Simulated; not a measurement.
# Br3BCs, PBE: a self-consistent calculation at fixed positions

Program: an electronic-structure code (development build), plane waves with its own PAW datasets. The cell is a known structure type with other elements put in, then strained and with its atoms displaced. It was generated, and needn't be a real material.

## Input

Lengths are in Å, energies in eV and positions fractional. Keys for the starting density, mixing and convergence are left out.

```yaml
crystal:
  lattice:
    - [5.60559, -0.0117, 0.009079]
    - [-0.0117, 5.626429, -0.003079]
    - [0.009079, -0.003079, 5.589769]
  atoms:
    - { symbol: Br, position: [0.004985, 0.525999, 0.484059] }
    - { symbol: Br, position: [0.494712, 0.011278, 0.470746] }
    - { symbol: Br, position: [0.526578, 0.554981, 0.937458] }
    - { symbol: B, position: [0.515318, 0.482994, 0.486652] }
    - { symbol: Cs, position: [0.946909, 0.018707, 0.977195] }
kpoints:
  mp_grid: { grid: [3, 3, 3], shift: [0.0, 0.5, 0.5] }
magnetization:
  spin_polarized: false
scf:
  occupations: { method: gaussian, width: 0.0693 }
  lower_state_search: "off"
hamiltonian:
  pseudopotentials: { kind: paw }
  xc: pbe
basis:
  ecutwfc: 420
```

## Result

- Free energy: -14177.0995 eV per cell, -2835.4199 eV per atom (its zero depends on the PAW datasets)
- Energy extrapolated to zero smearing: -14177.0967 eV per cell
- Valence electrons: 33
- k-points at the start of the run: 14
- Spin: not polarised

Electrons near each atom are the smooth valence density's integral over a sphere (radii in Å: Br 1.40, B 1.15, Cs 1.40). The spheres may overlap, only waves up to 11 Å⁻¹ are summed, and the values aren't ionic charges.

| Atom | Electrons |
|---|---|
| Br 1 | 5.95 |
| Br 2 | 5.92 |
| Br 3 | 5.94 |
| B 4 | 1.84 |
| Cs 5 | 6.68 |

Long-wave Fourier components of the smooth valence density, as its integral over the cell times exp(-iG·r), in electrons:

| h k l | d, Å | Re | Im |
|---|---|---|---|
| 0 1 0 | 5.626 | -1.03 | 1.38 |
| 1 0 0 | 5.606 | -1.56 | 2.82 |
| 0 0 1 | 5.590 | -1.74 | 1.26 |
| 1 -1 0 | 3.979 | 1.44 | 1.42 |
| 0 1 -1 | 3.968 | 2.94 | 1.68 |
| 1 0 1 | 3.965 | 1.43 | 1.76 |
| 0 1 1 | 3.963 | 1.95 | -0.50 |
| 1 1 0 | 3.963 | 1.36 | -0.04 |
| 1 0 -1 | 3.952 | 2.45 | 2.75 |
| 1 -1 1 | 3.247 | 10.6 | 5.54 |
| 1 -1 -1 | 3.237 | 11.7 | 0.56 |
| 1 1 1 | 3.235 | 11.7 | 0.87 |
| 1 1 -1 | 3.231 | 10.4 | -3.85 |
| 0 2 0 | 2.813 | 10.2 | -3.10 |

This state isn't known to be the ground state.
